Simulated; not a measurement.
# MgH2Be2, r2SCANh: a self-consistent calculation at fixed positions

Program: an electronic-structure code (development build), plane waves with its own PAW datasets. The cell is a known structure type with other elements put in, at an estimated volume. It was generated, and needn't be a real material.

## Input

Lengths are in Å, energies in eV and positions fractional. Keys for the starting density, mixing and convergence are left out.

```yaml
crystal:
  lattice:
    - [1.436699, 2.488432, 0.0]
    - [-1.436699, 2.488432, 0.0]
    - [0.0, 0.0, 4.946994]
  atoms:
    - { symbol: Mg, position: [0.0, 0.0, 0.0] }
    - { symbol: H, position: [0.33333, 0.33334, 0.2759] }
    - { symbol: H, position: [0.66667, 0.66666, 0.7241] }
    - { symbol: Be, position: [0.33333, 0.33334, 0.622] }
    - { symbol: Be, position: [0.66667, 0.66666, 0.378] }
kpoints:
  mp_grid: { grid: [4, 4, 2], shift: [0, 0, 0] }
magnetization:
  spin_polarized: false
scf:
  occupations: { method: fermi_dirac }
hamiltonian:
  pseudopotentials: { kind: paw }
  xc: r2scanh
basis:
  ecutwfc: 500
```

## Result

The hybrid ran on the mesh above. Its free energy and density were then corrected to a 7×7×4 mesh, by adding the change that an r2SCAN run showed between the two meshes.

- Free energy: -2141.1692 eV per cell, -428.2338 eV per atom (its zero depends on the PAW datasets)
- Valence electrons: 16
- k-points at the start of the run: 8
- Spin: not polarised

Electrons near each atom are the smooth valence density's integral over a sphere (radii in Å: Mg 1.40, H 0.66, Be 1.31). The spheres may overlap, only waves up to 11 Å⁻¹ are summed, and the values aren't ionic charges.

| Atom | Electrons |
|---|---|
| Mg 1 | 9.47 |
| H 2 | 0.68 |
| H 3 | 0.68 |
| Be 4 | 2.42 |
| Be 5 | 2.42 |

Long-wave Fourier components of the smooth valence density, as its integral over the cell times exp(-iG·r), in electrons:

| h k l | d, Å | Re | Im |
|---|---|---|---|
| 0 0 1 | 4.947 | 6.47 | 0.00 |
| 0 1 0 | 2.488 | 5.62 | 0.00 |
| 1 0 0 | 2.488 | 5.62 | 0.00 |
| 1 1 0 | 2.488 | 5.62 | 0.00 |
| 0 0 2 | 2.474 | 5.52 | 0.00 |
| 0 1 1 | 2.223 | 5.67 | 0.00 |
| 0 1 -1 | 2.223 | 6.83 | 0.00 |
| 1 0 1 | 2.223 | 5.67 | 0.00 |
| 1 0 -1 | 2.223 | 6.83 | 0.00 |
| 1 1 1 | 2.223 | 6.83 | 0.00 |
| 1 1 -1 | 2.223 | 5.67 | 0.00 |
| 0 1 2 | 1.754 | 5.94 | 0.00 |
| 0 1 -2 | 1.754 | 5.25 | 0.00 |
| 1 0 2 | 1.754 | 5.94 | 0.00 |

This state isn't known to be the ground state.
